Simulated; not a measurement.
# Cl8, r2SCAN: a self-consistent calculation at fixed positions

Program: an electronic-structure code (development build), plane waves with its own PAW datasets. The cell is a known structure type with other elements put in, at an estimated volume, with no exact symmetry. It was generated, and needn't be a real material.

## Input

Lengths are in Å, energies in eV and positions fractional. Keys for the starting density, mixing and convergence are left out.

```yaml
crystal:
  lattice:
    - [-6.63032936, -0.16188259, 0.03809044]
    - [-0.21428671, -8.44330799, 0.10731409]
    - [-0.02734657, -0.05820417, 4.51949425]
  atoms:
    - { symbol: Cl, position: [0.995351, 0.894906, 0.126996] }
    - { symbol: Cl, position: [0.481533, 0.89413, 0.62643] }
    - { symbol: Cl, position: [0.986265, 0.60304, 0.625949] }
    - { symbol: Cl, position: [0.535049, 0.591609, 0.185532] }
    - { symbol: Cl, position: [0.998687, 0.087134, 0.872638] }
    - { symbol: Cl, position: [0.499548, 0.125991, 0.369482] }
    - { symbol: Cl, position: [0.003186, 0.402543, 0.377357] }
    - { symbol: Cl, position: [0.510556, 0.41765, 0.871704] }
kpoints:
  mp_grid: { grid: [3, 2, 4], shift: [0.5, 0.0, 0.0] }
magnetization:
  spin_polarized: false
scf:
  occupations: { method: methfessel_paxton, width: 0.0242 }
  lower_state_search: "off"
hamiltonian:
  pseudopotentials: { kind: paw }
  xc: r2scan
basis:
  ecutwfc: 500
```

## Result

- Free energy: -8668.3388 eV per cell, -1083.5424 eV per atom (its zero depends on the PAW datasets)
- Energy extrapolated to zero smearing: -8668.3388 eV per cell
- Valence electrons: 56
- k-points at the start of the run: 14
- Spin: not polarised

Electrons near each atom are the smooth valence density's integral over a sphere (radii in Å: Cl 1.28). The spheres may overlap, only waves up to 11 Å⁻¹ are summed, and the values aren't ionic charges.

| Atom | Electrons |
|---|---|
| Cl 1 | 6.25 |
| Cl 2 | 5.98 |
| Cl 3 | 6.14 |
| Cl 4 | 6.11 |
| Cl 5 | 6.25 |
| Cl 6 | 5.97 |
| Cl 7 | 6.14 |
| Cl 8 | 6.11 |

Long-wave Fourier components of the smooth valence density, as its integral over the cell times exp(-iG·r), in electrons:

| h k l | d, Å | Re | Im |
|---|---|---|---|
| 0 1 0 | 8.434 | -1.17 | 0.49 |
| 1 0 0 | 6.624 | 0.19 | 1.61 |
| 1 1 0 | 5.339 | 0.74 | -0.97 |
| 1 -1 0 | 5.088 | 1.70 | -2.88 |
| 0 0 1 | 4.518 | -1.57 | -1.02 |
| 0 2 0 | 4.217 | 12.0 | -0.12 |
| 0 1 1 | 4.025 | 1.06 | 1.03 |
| 0 1 -1 | 3.942 | 2.00 | -1.19 |
| 1 0 1 | 3.752 | 1.91 | 1.81 |
| 1 0 -1 | 3.714 | 0.44 | -0.09 |
| 1 2 0 | 3.640 | 2.22 | 1.09 |
| 1 1 1 | 3.492 | 17.4 | 0.78 |
| 1 -2 0 | 3.480 | -0.56 | -0.04 |
| 1 1 -1 | 3.408 | 16.1 | 0.36 |

This state isn't known to be the ground state.
